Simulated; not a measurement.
# Sr2Sn2H2Ga2, r2SCAN: a self-consistent calculation at fixed positions

Program: an electronic-structure code (development build), plane waves with its own PAW datasets. The cell is strained, with displaced atoms. It was generated, and needn't be a real material.

## Input

Lengths are in Å, energies in eV and positions fractional. Keys for the starting density, mixing and convergence are left out.

```yaml
crystal:
  lattice:
    - [6.909881, 4.02471, -0.055111]
    - [-2.24954, 3.931606, -0.017214]
    - [-0.021943, -0.035686, 5.296823]
  atoms:
    - { symbol: Sr, position: [0.001965, 0.012636, 0.000889] }
    - { symbol: Sr, position: [0.498768, 0.518369, 0.99449] }
    - { symbol: Sn, position: [0.179066, 0.507316, 0.450081] }
    - { symbol: Sn, position: [0.666938, 0.997499, 0.453925] }
    - { symbol: H, position: [0.326909, 0.003601, 0.93474] }
    - { symbol: H, position: [0.838265, 0.474644, 0.927699] }
    - { symbol: Ga, position: [0.344123, 0.010447, 0.601393] }
    - { symbol: Ga, position: [0.835963, 0.508326, 0.610979] }
kpoints:
  mp_grid: { grid: [3, 4, 4], shift: [0.5, 0.5, 0.5] }
magnetization:
  spin_polarized: false
scf:
  occupations: { method: fermi_dirac }
  lower_state_search: "off"
hamiltonian:
  pseudopotentials: { kind: paw }
  xc: r2scan
basis:
  ecutwfc: 500
```

## Result

- Free energy: -26804.1959 eV per cell, -3350.5245 eV per atom (its zero depends on the PAW datasets)
- Energy extrapolated to zero smearing: -26804.1957 eV per cell
- Valence electrons: 76
- k-points at the start of the run: 24
- Spin: not polarised

Electrons near each atom are the smooth valence density's integral over a sphere (radii in Å: Sr 1.40, Sn 1.40, H 0.66, Ga 1.40). The spheres may overlap, only waves up to 11 Å⁻¹ are summed, and the values aren't ionic charges.

| Atom | Electrons |
|---|---|
| Sr 1 | 7.96 |
| Sr 2 | 7.97 |
| Sn 3 | 12.30 |
| Sn 4 | 12.32 |
| H 5 | 0.66 |
| H 6 | 0.68 |
| Ga 7 | 12.06 |
| Ga 8 | 12.05 |

Long-wave Fourier components of the smooth valence density, as its integral over the cell times exp(-iG·r), in electrons:

| h k l | d, Å | Re | Im |
|---|---|---|---|
| 1 0 0 | 7.996 | -1.33 | -0.34 |
| 0 0 1 | 5.296 | -23.6 | 8.15 |
| 0 1 0 | 4.529 | 0.03 | 0.60 |
| 1 0 -1 | 4.444 | 2.30 | 0.35 |
| 1 0 1 | 4.388 | 0.37 | 0.06 |
| 2 0 0 | 3.998 | -9.11 | 3.53 |
| 1 1 0 | 3.954 | -10.0 | -1.57 |
| 1 -1 0 | 3.928 | -8.74 | -0.66 |
| 0 1 -1 | 3.455 | -0.65 | 0.14 |
| 0 1 1 | 3.430 | -0.11 | -0.84 |
| 2 0 -1 | 3.212 | 40.1 | 3.44 |
| 1 1 -1 | 3.189 | 10.6 | -0.31 |
| 2 0 1 | 3.170 | 9.27 | -0.93 |
| 1 -1 -1 | 3.155 | 8.69 | 1.69 |

This state isn't known to be the ground state.
